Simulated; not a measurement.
# BK2C2, PBE: a self-consistent calculation at fixed positions

Program: an electronic-structure code (development build), plane waves with its own PAW datasets. The cell is a known structure type with other elements put in, at an estimated volume. It was generated, and needn't be a real material.

## Input

Lengths are in Å, energies in eV and positions fractional. Keys for the starting density, mixing and convergence are left out.

```yaml
crystal:
  lattice:
    - [0.0, 3.871507, 0.0]
    - [3.871507, 0.0, 0.0]
    - [1.935753, 1.935753, -6.212582]
  atoms:
    - { symbol: B, position: [0.0, 0.0, 0.0] }
    - { symbol: K, position: [0.34759, 0.34759, 0.30482] }
    - { symbol: K, position: [0.65241, 0.65241, 0.69518] }
    - { symbol: C, position: [0.13816, 0.13816, 0.72368] }
    - { symbol: C, position: [0.86184, 0.86184, 0.27632] }
kpoints:
  mp_grid: { grid: [5, 5, 3], shift: [0.0, 0.0, 0.0] }
magnetization:
  spin_polarized: false
scf:
  occupations: { method: fermi_dirac }
  lower_state_search: "off"
hamiltonian:
  pseudopotentials: { kind: paw }
  xc: pbe
basis:
  ecutwfc: 420
```

## Result

- Free energy: -3725.8355 eV per cell, -745.1671 eV per atom (its zero depends on the PAW datasets)
- Energy extrapolated to zero smearing: -3725.7968 eV per cell
- Valence electrons: 29
- k-points at the start of the run: 24
- Spin: not polarised

Electrons near each atom are the smooth valence density's integral over a sphere (radii in Å: B 1.15, K 1.40, C 1.06). The spheres may overlap, only waves up to 11 Å⁻¹ are summed, and the values aren't ionic charges.

| Atom | Electrons |
|---|---|
| B 1 | 2.74 |
| K 2 | 7.96 |
| K 3 | 7.96 |
| C 4 | 3.41 |
| C 5 | 3.41 |

Long-wave Fourier components of the smooth valence density, as its integral over the cell times exp(-iG·r), in electrons:

| h k l | d, Å | Re | Im |
|---|---|---|---|
| 0 0 1 | 6.213 | -3.87 | 0.00 |
| 0 1 0 | 3.696 | -1.45 | 0.00 |
| 1 0 0 | 3.696 | -1.45 | 0.00 |
| 0 1 1 | 3.696 | -1.45 | 0.00 |
| 1 0 1 | 3.696 | -1.45 | 0.00 |
| 0 0 2 | 3.106 | -11.2 | 0.00 |
| 0 1 -1 | 2.828 | 6.68 | 0.00 |
| 1 0 -1 | 2.828 | 6.68 | 0.00 |
| 0 1 2 | 2.828 | 6.68 | 0.00 |
| 1 0 2 | 2.828 | 6.68 | 0.00 |
| 1 1 1 | 2.738 | 14.5 | 0.00 |
| 1 -1 0 | 2.738 | 14.5 | 0.00 |
| 1 1 0 | 2.505 | -2.63 | 0.00 |
| 1 1 2 | 2.505 | -2.63 | 0.00 |

This state isn't known to be the ground state.
